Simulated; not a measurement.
# Ga4Sr4Ca4, a composed functional: a self-consistent calculation at fixed positions

Program: an electronic-structure code (development build), plane waves with its own PAW datasets. The cell is a known structure type with other elements put in, at an estimated volume, with no exact symmetry. It was generated, and needn't be a real material.

## Input

Lengths are in Å, energies in eV and positions fractional. Keys for the starting density, mixing and convergence are left out.

```yaml
crystal:
  lattice:
    - [8.31035714, 0.00563069, 0.00515317]
    - [0.0034331, 5.06027001, 0.00422428]
    - [0.00582874, 0.00783431, 9.38079805]
  atoms:
    - { symbol: Ga, position: [0.270256, 0.244733, 0.41868] }
    - { symbol: Ga, position: [0.214312, 0.737675, 0.908636] }
    - { symbol: Ga, position: [0.751861, 0.281645, 0.117712] }
    - { symbol: Ga, position: [0.743804, 0.797854, 0.602507] }
    - { symbol: Sr, position: [0.024076, 0.232859, 0.691441] }
    - { symbol: Sr, position: [0.469409, 0.782921, 0.176529] }
    - { symbol: Sr, position: [0.504182, 0.261373, 0.818506] }
    - { symbol: Sr, position: [0.965103, 0.751162, 0.340927] }
    - { symbol: Ca, position: [0.155413, 0.244341, 0.086668] }
    - { symbol: Ca, position: [0.375495, 0.794703, 0.576925] }
    - { symbol: Ca, position: [0.681088, 0.228066, 0.452028] }
    - { symbol: Ca, position: [0.875053, 0.732022, 0.908183] }
kpoints:
  mp_grid: { grid: [2, 4, 2], shift: [0.5, 0.0, 0.0] }
magnetization:
  spin_polarized: false
scf:
  occupations: { method: fermi_dirac, width: 0.0784 }
  lower_state_search: "off"
hamiltonian:
  pseudopotentials: { kind: paw }
  xc: { exchange: { rpbe: 0.14, b88: 0.86 }, correlation: pbe }
basis:
  ecutwfc: 420
```

## Result

- Free energy: -36683.5900 eV per cell, -3056.9658 eV per atom (its zero depends on the PAW datasets)
- Energy extrapolated to zero smearing: -36683.4312 eV per cell
- Valence electrons: 132
- k-points at the start of the run: 8
- Spin: not polarised

Electrons near each atom are the smooth valence density's integral over a sphere (radii in Å: Ga 1.40, Sr 1.40, Ca 1.40). The spheres may overlap, only waves up to 11 Å⁻¹ are summed, and the values aren't ionic charges.

| Atom | Electrons |
|---|---|
| Ga 1 | 11.87 |
| Ga 2 | 11.96 |
| Ga 3 | 11.81 |
| Ga 4 | 12.03 |
| Sr 5 | 8.04 |
| Sr 6 | 7.98 |
| Sr 7 | 8.00 |
| Sr 8 | 8.02 |
| Ca 9 | 8.43 |
| Ca 10 | 8.45 |
| Ca 11 | 8.51 |
| Ca 12 | 8.44 |

Long-wave Fourier components of the smooth valence density, as its integral over the cell times exp(-iG·r), in electrons:

| h k l | d, Å | Re | Im |
|---|---|---|---|
| 0 0 1 | 9.381 | -2.89 | 2.54 |
| 1 0 0 | 8.310 | 1.96 | 0.28 |
| 1 0 1 | 6.224 | 8.40 | -2.87 |
| 1 0 -1 | 6.217 | 7.21 | -5.81 |
| 0 1 0 | 5.060 | 5.06 | -0.61 |
| 0 0 2 | 4.690 | 14.9 | -2.44 |
| 0 1 1 | 4.457 | -22.7 | 3.71 |
| 0 1 -1 | 4.450 | 5.95 | 0.07 |
| 1 1 0 | 4.325 | -3.36 | 2.49 |
| 1 -1 0 | 4.319 | -2.12 | -2.66 |
| 2 0 0 | 4.155 | -24.5 | 2.38 |
| 1 0 2 | 4.087 | 18.4 | 2.95 |
| 1 0 -2 | 4.082 | -19.6 | -9.58 |
| 1 1 1 | 3.930 | 11.5 | -2.60 |

This state isn't known to be the ground state.
